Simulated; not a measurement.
# Eu3Pt7B2, a composed functional: a self-consistent calculation at fixed positions

Program: an electronic-structure code (development build), plane waves with its own PAW datasets. The cell is strained, with displaced atoms. It was generated, and needn't be a real material.

## Input

Lengths are in Å, energies in eV and positions fractional. Keys for the starting density, mixing and convergence are left out.

```yaml
crystal:
  lattice:
    - [5.576181, -0.040887, -0.070011]
    - [-2.8235, 5.010863, 0.029248]
    - [-2.896209, 1.674768, 7.7431]
  atoms:
    - { symbol: Eu, position: [0.161195, 0.861255, 0.437386] }
    - { symbol: Eu, position: [0.841637, 0.130084, 0.537925] }
    - { symbol: Eu, position: [0.990962, 0.002882, 0.992383] }
    - { symbol: Pt, position: [0.574029, 0.46438, 0.188042] }
    - { symbol: Pt, position: [0.594521, 0.913964, 0.197286] }
    - { symbol: Pt, position: [0.078278, 0.43319, 0.193031] }
    - { symbol: Pt, position: [0.478941, 0.570071, 0.807606] }
    - { symbol: Pt, position: [0.94292, 0.586014, 0.799744] }
    - { symbol: Pt, position: [0.475976, 0.111512, 0.803754] }
    - { symbol: Pt, position: [0.534689, 0.517477, 0.490834] }
    - { symbol: B, position: [0.335054, 0.646194, 0.995677] }
    - { symbol: B, position: [0.663923, 0.345871, 0.007605] }
kpoints:
  mp_grid: { grid: [4, 4, 3], shift: [0.0, 0.5, 0.0] }
magnetization:
  spin_polarized: false
scf:
  occupations: { method: fermi_dirac }
  lower_state_search: standard
hamiltonian:
  pseudopotentials: { kind: paw }
  xc: { exchange: r2scan, correlation: pbe }
basis:
  ecutwfc: 500
```

## Result

- Free energy: -114381.9112 eV per cell, -9531.8259 eV per atom (its zero depends on the PAW datasets)
- Energy extrapolated to zero smearing: -114381.7179 eV per cell
- Valence electrons: 183
- k-points at the start of the run: 24
- Spin: not polarised

Electrons near each atom are the smooth valence density's integral over a sphere (radii in Å: Eu 1.40, Pt 1.40, B 1.15). The spheres may overlap, only waves up to 11 Å⁻¹ are summed, and the values aren't ionic charges.

| Atom | Electrons |
|---|---|
| Eu 1 | 14.69 |
| Eu 2 | 14.70 |
| Eu 3 | 14.71 |
| Pt 4 | 17.33 |
| Pt 5 | 17.16 |
| Pt 6 | 17.15 |
| Pt 7 | 17.26 |
| Pt 8 | 17.17 |
| Pt 9 | 17.09 |
| Pt 10 | 16.99 |
| B 11 | 3.10 |
| B 12 | 3.16 |

Long-wave Fourier components of the smooth valence density, as its integral over the cell times exp(-iG·r), in electrons:

| h k l | d, Å | Re | Im |
|---|---|---|---|
| 0 0 1 | 7.708 | 9.01 | -2.14 |
| 0 1 0 | 4.880 | -16.5 | 4.49 |
| 1 -1 -1 | 4.811 | -19.7 | 4.11 |
| 1 0 0 | 4.713 | -16.9 | 12.6 |
| 0 1 1 | 4.577 | -1.75 | -0.89 |
| 1 0 -1 | 4.499 | 1.84 | 2.21 |
| 1 -1 0 | 4.476 | 8.18 | 0.67 |
| 0 0 2 | 3.854 | -13.6 | 4.15 |
| 0 1 -1 | 3.782 | -2.07 | -1.63 |
| 1 -1 -2 | 3.775 | -1.93 | 1.03 |
| 1 0 1 | 3.668 | 1.64 | -1.93 |
| 0 1 2 | 3.388 | 12.7 | 0.65 |
| 1 0 -2 | 3.382 | 8.62 | 0.06 |
| 1 -1 1 | 3.328 | 17.6 | 0.26 |

This state isn't known to be the ground state.
